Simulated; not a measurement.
# Cu4S4, PBE with spin-orbit coupling: a self-consistent calculation at fixed positions

Program: an electronic-structure code (development build), plane waves with its own PAW datasets. The cell is a known structure type with other elements put in, at an estimated volume. It was generated, and needn't be a real material.

## Input

Lengths are in Å, energies in eV and positions fractional. Keys for the starting density, mixing and convergence are left out.

```yaml
crystal:
  lattice:
    - [10.50651902, 0.0, 0.0]
    - [0.0, 3.54483922, 0.0]
    - [0.0, 0.0, 3.85772346]
  atoms:
    - { symbol: Cu, position: [0.118, 0.25, 0.115], spin: 1, spin_axis: [0.0, 0.0, 1.0] }
    - { symbol: Cu, position: [0.382, 0.75, 0.615], spin: 1, spin_axis: [0.0, 0.0, 1.0] }
    - { symbol: Cu, position: [0.618, 0.25, 0.385], spin: 1, spin_axis: [0.0, 0.0, 1.0] }
    - { symbol: Cu, position: [0.882, 0.75, 0.885], spin: 1, spin_axis: [0.0, 0.0, 1.0] }
    - { symbol: S, position: [0.85, 0.25, 0.478] }
    - { symbol: S, position: [0.65, 0.75, 0.978] }
    - { symbol: S, position: [0.35, 0.25, 0.022] }
    - { symbol: S, position: [0.15, 0.75, 0.522] }
kpoints:
  mp_grid: { grid: [2, 5, 5], shift: [0.0, 0.5, 0.5] }
magnetization:
  noncollinear: true
  spin_orbit: true
scf:
  occupations: { method: fermi_dirac }
hamiltonian:
  pseudopotentials: { kind: paw_fr }
  xc: pbe
basis:
  ecutwfc: 420
```

## Result

- Free energy: -30108.5268 eV per cell, -3763.5659 eV per atom (its zero depends on the PAW datasets)
- Energy extrapolated to zero smearing: -30108.3927 eV per cell
- Valence electrons: 100
- k-points at the start of the run: 18
- Spin: spinor wavefunctions, with every site's spin moment under 0.01 μB

Electrons near each atom are the smooth valence density's integral over a sphere (radii in Å: Cu 1.40, S 1.32). The spheres may overlap, only waves up to 11 Å⁻¹ are summed, and the values aren't ionic charges.

| Atom | Electrons |
|---|---|
| Cu 1 | 18.29 |
| Cu 2 | 18.29 |
| Cu 3 | 18.29 |
| Cu 4 | 18.29 |
| S 5 | 5.18 |
| S 6 | 5.18 |
| S 7 | 5.18 |
| S 8 | 5.18 |

Long-wave Fourier components of the smooth valence density, as its integral over the cell times exp(-iG·r), in electrons:

| h k l | d, Å | Re | Im |
|---|---|---|---|
| 2 0 0 | 5.253 | 0.31 | 0.00 |
| 1 0 1 | 3.621 | 26.5 | 0.00 |
| 1 0 -1 | 3.621 | 26.5 | 0.00 |
| 2 0 1 | 3.109 | -37.5 | 0.00 |
| 2 0 -1 | 3.109 | 37.5 | 0.00 |
| 2 1 0 | 2.938 | -47.8 | 0.00 |
| 2 -1 0 | 2.938 | 47.8 | 0.00 |
| 4 0 0 | 2.627 | -59.9 | 0.00 |
| 0 1 1 | 2.610 | -37.0 | 0.00 |
| 0 1 -1 | 2.610 | 37.0 | 0.00 |
| 3 0 1 | 2.593 | -17.5 | 0.00 |
| 3 0 -1 | 2.593 | -17.5 | 0.00 |
| 1 1 1 | 2.533 | -32.7 | 0.00 |
| 1 1 -1 | 2.533 | -32.7 | 0.00 |

This state isn't known to be the ground state.
